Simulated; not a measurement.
# Er2Ge2Li2, a composed functional: a self-consistent calculation at fixed positions

Program: an electronic-structure code (development build), plane waves with its own PAW datasets. The cell is a known structure type with other elements put in, at an estimated volume. It was generated, and needn't be a real material.

## Input

Lengths are in Å, energies in eV and positions fractional. Keys for the starting density, mixing and convergence are left out.

```yaml
crystal:
  lattice:
    - [3.956038, 0.0, 0.0]
    - [0.0, 3.956038, 0.0]
    - [0.0, 0.0, 7.437469]
  atoms:
    - { symbol: Er, position: [0.25, 0.25, 0.657] }
    - { symbol: Er, position: [0.75, 0.75, 0.343] }
    - { symbol: Ge, position: [0.25, 0.25, 0.254] }
    - { symbol: Ge, position: [0.75, 0.75, 0.746] }
    - { symbol: Li, position: [0.75, 0.25, 0.0] }
    - { symbol: Li, position: [0.25, 0.75, 0.0] }
kpoints:
  mp_grid: { grid: [3, 3, 1], shift: [0, 0, 0] }
magnetization:
  spin_polarized: false
scf:
  occupations: { method: fermi_dirac }
hamiltonian:
  pseudopotentials: { kind: paw }
  xc:
    exchange: pbe
    correlation: pbe
    exx: { coeff: 0.486, omega: 0.149 }
basis:
  ecutwfc: 420
```

## Result

The hybrid ran on the mesh above. Its free energy and density were then corrected to a 5×5×3 mesh, by adding the change that a PBE run showed between the two meshes.

- Free energy: -33173.0801 eV per cell, -5528.8467 eV per atom (its zero depends on the PAW datasets)
- Valence electrons: 78
- Spin: not polarised

Electrons near each atom are the smooth valence density's integral over a sphere (radii in Å: Er 1.40, Ge 1.40, Li 1.40). The spheres may overlap, only waves up to 11 Å⁻¹ are summed, and the values aren't ionic charges.

| Atom | Electrons |
|---|---|
| Er 1 | 20.11 |
| Er 2 | 20.11 |
| Ge 3 | 13.04 |
| Ge 4 | 13.04 |
| Li 5 | 2.84 |
| Li 6 | 2.85 |

Long-wave Fourier components of the smooth valence density, as its integral over the cell times exp(-iG·r), in electrons:

| h k l | d, Å | Re | Im |
|---|---|---|---|
| 0 0 1 | 7.438 | -17.6 | 0.00 |
| 0 1 0 | 3.956 | 0.00 | 0.07 |
| 1 0 0 | 3.956 | 0.00 | -0.07 |
| 0 0 2 | 3.719 | -30.6 | 0.00 |
| 0 1 1 | 3.493 | 5.51 | -0.01 |
| 0 1 -1 | 3.493 | -5.51 | -0.01 |
| 1 0 1 | 3.493 | 5.51 | 0.01 |
| 1 0 -1 | 3.493 | -5.51 | 0.01 |
| 1 1 0 | 2.797 | -43.0 | 0.00 |
| 1 -1 0 | 2.797 | 43.0 | 0.00 |
| 0 1 2 | 2.710 | -24.3 | -0.04 |
| 0 1 -2 | 2.710 | 24.3 | -0.04 |
| 1 0 2 | 2.710 | -24.3 | 0.04 |
| 1 0 -2 | 2.710 | 24.3 | 0.04 |

A later search on this cell and these settings reached a lower state, so the state above isn't the ground state.
